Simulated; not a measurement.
# ReGa2Si2, r2SCAN +U: a self-consistent calculation at fixed positions

Program: an electronic-structure code (development build), plane waves with its own PAW datasets. The cell is a crystal's, with a point defect. It was generated, and needn't be a real material.

## Input

Lengths are in Å, energies in eV and positions fractional. Keys for the starting density, mixing and convergence are left out.

```yaml
crystal:
  lattice:
    - [3.259512, -0.005471, -0.019009]
    - [-0.005471, 3.281138, -0.007705]
    - [-0.047931, -0.019428, 8.264659]
  atoms:
    - { symbol: Re, position: [0.257531, 0.262885, 0.287868] }
    - { symbol: Ga, position: [0.223363, 0.331012, 0.921767] }
    - { symbol: Ga, position: [0.715364, 0.757334, 0.074431] }
    - { symbol: Si, position: [0.766715, 0.760991, 0.422806] }
    - { symbol: Si, position: [0.217978, 0.263712, 0.601986] }
kpoints:
  mp_grid: { grid: [6, 6, 2], shift: [0.0, 0.5, 0.5] }
magnetization:
  spin_polarized: false
scf:
  occupations: { method: fermi_dirac, width: 0.0776 }
  lower_state_search: "off"
hamiltonian:
  pseudopotentials: { kind: paw }
  xc: r2scan
  hubbard:
    projectors: all-electron-ortho-atomic
    sites: [{ species: Re, l: d, u_eff: 2.91 }]
basis:
  ecutwfc: 500
```

## Result

- Free energy: -19734.6682 eV per cell, -3946.9336 eV per atom (its zero depends on the PAW datasets)
- Energy extrapolated to zero smearing: -19734.6472 eV per cell
- Valence electrons: 49
- k-points at the start of the run: 36
- Spin: not polarised

Electrons near each atom are the smooth valence density's integral over a sphere (radii in Å: Re 1.40, Ga 1.40, Si 1.40). The spheres may overlap, only waves up to 11 Å⁻¹ are summed, and the values aren't ionic charges.

| Atom | Electrons |
|---|---|
| Re 1 | 13.71 |
| Ga 2 | 12.00 |
| Ga 3 | 12.16 |
| Si 4 | 3.59 |
| Si 5 | 3.11 |

Eigenvalues of the Hubbard occupation matrices (for one spin):

- Re 1 5d: 0.53 0.55 0.68 0.69 0.71

Long-wave Fourier components of the smooth valence density, as its integral over the cell times exp(-iG·r), in electrons:

| h k l | d, Å | Re | Im |
|---|---|---|---|
| 0 0 1 | 8.264 | 12.8 | -12.7 |
| 0 0 2 | 4.132 | 4.12 | 5.02 |
| 0 1 0 | 3.281 | -4.96 | -7.72 |
| 1 0 0 | 3.259 | -0.49 | -8.96 |
| 0 1 -1 | 3.054 | -4.24 | 4.76 |
| 0 1 1 | 3.045 | -2.56 | 1.33 |
| 1 0 -1 | 3.044 | -1.84 | -0.16 |
| 1 0 1 | 3.020 | 0.60 | 3.96 |
| 0 0 3 | 2.755 | 7.47 | 5.51 |
| 0 1 -2 | 2.575 | -16.4 | 11.0 |
| 1 0 -2 | 2.574 | -15.4 | 4.08 |
| 0 1 2 | 2.564 | 13.2 | 3.21 |
| 1 0 2 | 2.545 | 15.5 | 8.70 |
| 1 -1 0 | 2.316 | 20.0 | 7.11 |

This state isn't known to be the ground state.
